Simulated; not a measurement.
# KRb2S6, a composed functional: a self-consistent calculation at fixed positions

Program: an electronic-structure code (development build), plane waves with its own PAW datasets. The cell is a known structure type with other elements put in, at an estimated volume. It was generated, and needn't be a real material.

## Input

Lengths are in Å, energies in eV and positions fractional. Keys for the starting density, mixing and convergence are left out.

```yaml
crystal:
  lattice:
    - [0.0, 5.697773, 0.0]
    - [4.163964, 0.0, 0.0]
    - [2.081982, 2.848887, -11.116072]
  atoms:
    - { symbol: K, position: [0.0, 0.0, 0.0] }
    - { symbol: Rb, position: [0.32085, 0.82085, 0.3583] }
    - { symbol: Rb, position: [0.67915, 0.17915, 0.6417] }
    - { symbol: S, position: [0.2264, 0.2264, 0.5472] }
    - { symbol: S, position: [0.7736, 0.7736, 0.4528] }
    - { symbol: S, position: [0.6378, 0.39514, 0.20972] }
    - { symbol: S, position: [0.15248, 0.39514, 0.20972] }
    - { symbol: S, position: [0.3622, 0.60486, 0.79028] }
    - { symbol: S, position: [0.84752, 0.60486, 0.79028] }
kpoints:
  mp_grid: { grid: [3, 5, 2], shift: [0.0, 0.0, 0.0] }
magnetization:
  spin_polarized: false
scf:
  occupations: { method: fermi_dirac }
  lower_state_search: "off"
hamiltonian:
  pseudopotentials: { kind: paw }
  xc: { exchange: r2scan, correlation: pbesol }
basis:
  ecutwfc: 500
```

## Result

- Free energy: -13562.5049 eV per cell, -1506.9450 eV per atom (its zero depends on the PAW datasets)
- Energy extrapolated to zero smearing: -13562.2300 eV per cell
- Valence electrons: 63
- k-points at the start of the run: 16
- Spin: not polarised

Electrons near each atom are the smooth valence density's integral over a sphere (radii in Å: K 1.40, Rb 1.40, S 1.32). The spheres may overlap, only waves up to 11 Å⁻¹ are summed, and the values aren't ionic charges.

| Atom | Electrons |
|---|---|
| K 1 | 7.80 |
| Rb 2 | 7.61 |
| Rb 3 | 7.61 |
| S 4 | 4.95 |
| S 5 | 4.95 |
| S 6 | 4.94 |
| S 7 | 4.94 |
| S 8 | 4.94 |
| S 9 | 4.94 |

Long-wave Fourier components of the smooth valence density, as its integral over the cell times exp(-iG·r), in electrons:

| h k l | d, Å | Re | Im |
|---|---|---|---|
| 0 0 1 | 11.116 | -7.29 | 0.00 |
| 0 0 2 | 5.558 | -4.31 | 0.00 |
| 1 0 0 | 5.519 | 1.96 | 0.00 |
| 1 0 1 | 5.519 | 1.96 | 0.00 |
| 1 0 2 | 4.517 | 15.3 | 0.00 |
| 1 0 -1 | 4.517 | 15.3 | 0.00 |
| 0 1 0 | 4.093 | 0.38 | 0.00 |
| 0 1 1 | 4.093 | 0.38 | 0.00 |
| 0 0 3 | 3.705 | 1.55 | 0.00 |
| 0 1 2 | 3.630 | -1.95 | 0.00 |
| 0 1 -1 | 3.630 | -1.95 | 0.00 |
| 1 0 3 | 3.505 | 2.71 | 0.00 |
| 1 0 -2 | 3.505 | 2.71 | 0.00 |
| 1 1 1 | 3.362 | 2.71 | 0.00 |

This state isn't known to be the ground state.
